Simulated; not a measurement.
# S2CuSc, PBE: a self-consistent calculation at fixed positions

Program: an electronic-structure code (development build), plane waves with its own PAW datasets. The cell is strained, with displaced atoms. It was generated, and needn't be a real material.

## Input

Lengths are in Å, energies in eV and positions fractional. Keys for the starting density, mixing and convergence are left out.

```yaml
crystal:
  lattice:
    - [1.905518, 3.288381, -0.018176]
    - [-1.892118, 3.280645, -0.032392]
    - [0.023221, -0.047688, 6.263189]
  atoms:
    - { symbol: S, position: [0.357699, 0.332789, 0.772188] }
    - { symbol: S, position: [0.709738, 0.716583, 0.278011] }
    - { symbol: Cu, position: [0.372041, 0.346659, 0.436213] }
    - { symbol: Sc, position: [0.026031, 0.978146, 0.013601] }
kpoints:
  mp_grid: { grid: [6, 6, 3], shift: [0.0, 0.0, 0.0] }
magnetization:
  spin_polarized: false
scf:
  occupations: { method: fermi_dirac }
  lower_state_search: "off"
hamiltonian:
  pseudopotentials: { kind: paw }
  xc: pbe
basis:
  ecutwfc: 420
```

## Result

- Free energy: -10569.9219 eV per cell, -2642.4805 eV per atom (its zero depends on the PAW datasets)
- Energy extrapolated to zero smearing: -10569.9210 eV per cell
- Valence electrons: 42
- k-points at the start of the run: 56
- Spin: not polarised

Electrons near each atom are the smooth valence density's integral over a sphere (radii in Å: S 1.32, Cu 1.40, Sc 1.40). The spheres may overlap, only waves up to 11 Å⁻¹ are summed, and the values aren't ionic charges.

| Atom | Electrons |
|---|---|
| S 1 | 5.47 |
| S 2 | 5.46 |
| Cu 3 | 18.75 |
| Sc 4 | 9.41 |

Long-wave Fourier components of the smooth valence density, as the integral over the cell of the density times exp(-iG·r), in electrons:

| h k l | d, Å | Re | Im |
|---|---|---|---|
| 0 0 1 | 6.263 | -7.20 | -7.58 |
| 1 0 0 | 3.294 | -6.54 | -11.4 |
| 1 1 0 | 3.284 | -0.11 | 16.1 |
| 0 1 0 | 3.282 | -4.11 | -11.1 |
| 0 0 2 | 3.131 | 11.3 | 11.3 |
| 1 1 -1 | 2.927 | 6.85 | -14.5 |
| 0 1 -1 | 2.924 | 13.4 | 9.07 |
| 1 0 -1 | 2.916 | 14.8 | 5.41 |
| 1 0 1 | 2.914 | 15.3 | 10.3 |
| 1 1 1 | 2.890 | 11.0 | -10.6 |
| 0 1 1 | 2.890 | 13.4 | 12.9 |
| 1 1 -2 | 2.284 | 13.7 | 10.9 |
| 0 1 -2 | 2.282 | -6.85 | -0.42 |
| 1 0 -2 | 2.271 | -6.54 | 0.12 |

This state isn't known to be the ground state.
